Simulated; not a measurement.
# Se4I4As4, r2SCAN: a self-consistent calculation at fixed positions

Program: an electronic-structure code (development build), plane waves with its own PAW datasets. The cell is strained, with displaced atoms. It was generated, and needn't be a real material.

## Input

Lengths are in Å, energies in eV and positions fractional. Keys for the starting density, mixing and convergence are left out.

```yaml
crystal:
  lattice:
    - [8.876312, 0.003796, 0.05174]
    - [0.001799, 4.178049, 0.022522]
    - [-0.605437, 0.052152, 9.643986]
  atoms:
    - { symbol: Se, position: [0.100226, 0.081941, 0.229068] }
    - { symbol: Se, position: [0.411781, 0.578657, 0.323483] }
    - { symbol: Se, position: [0.888747, 0.914904, 0.830624] }
    - { symbol: Se, position: [0.583056, 0.476112, 0.649538] }
    - { symbol: I, position: [0.282155, 0.522676, 0.912283] }
    - { symbol: I, position: [0.233303, 0.98202, 0.625749] }
    - { symbol: I, position: [0.735876, 0.426993, 0.071499] }
    - { symbol: I, position: [0.803378, 0.994775, 0.449534] }
    - { symbol: As, position: [0.346438, 0.112939, 0.142242] }
    - { symbol: As, position: [0.128565, 0.641295, 0.364046] }
    - { symbol: As, position: [0.649452, 0.869971, 0.864812] }
    - { symbol: As, position: [0.890188, 0.268621, 0.627386] }
kpoints:
  mp_grid: { grid: [2, 4, 2], shift: [0.5, 0.0, 0.5] }
magnetization:
  spin_polarized: false
scf:
  occupations: { method: fermi_dirac, width: 0.0182 }
  lower_state_search: "off"
hamiltonian:
  pseudopotentials: { kind: paw }
  xc: r2scan
basis:
  ecutwfc: 500
```

## Result

- Free energy: -71481.1976 eV per cell, -5956.7665 eV per atom (its zero depends on the PAW datasets)
- Energy extrapolated to zero smearing: -71481.1976 eV per cell
- Valence electrons: 192
- k-points at the start of the run: 8
- Spin: not polarised

Electrons near each atom are the smooth valence density's integral over a sphere (radii in Å: Se 1.40, I 1.40, As 1.40). The spheres may overlap, only waves up to 11 Å⁻¹ are summed, and the values aren't ionic charges.

| Atom | Electrons |
|---|---|
| Se 1 | 15.20 |
| Se 2 | 14.85 |
| Se 3 | 15.23 |
| Se 4 | 14.78 |
| I 5 | 15.04 |
| I 6 | 15.03 |
| I 7 | 15.06 |
| I 8 | 15.32 |
| As 9 | 13.77 |
| As 10 | 13.94 |
| As 11 | 13.95 |
| As 12 | 14.21 |

Long-wave Fourier components of the smooth valence density, as its integral over the cell times exp(-iG·r), in electrons:

| h k l | d, Å | Re | Im |
|---|---|---|---|
| 0 0 1 | 9.647 | -5.73 | 3.92 |
| 1 0 0 | 8.862 | 4.30 | -1.58 |
| 1 0 -1 | 6.719 | 17.6 | 3.25 |
| 1 0 1 | 6.349 | -43.3 | -0.68 |
| 0 0 2 | 4.824 | -13.3 | 1.75 |
| 2 0 0 | 4.431 | -35.1 | 8.66 |
| 1 0 -2 | 4.341 | -3.75 | 13.0 |
| 0 1 0 | 4.178 | 7.57 | 0.73 |
| 1 0 2 | 4.139 | -1.83 | 24.6 |
| 2 0 -1 | 4.116 | -10.6 | 7.41 |
| 2 0 1 | 3.942 | -16.7 | -3.70 |
| 0 1 1 | 3.849 | -11.0 | 4.23 |
| 0 1 -1 | 3.819 | 1.18 | -6.25 |
| 1 1 0 | 3.781 | 34.7 | -2.35 |

This state isn't known to be the ground state.
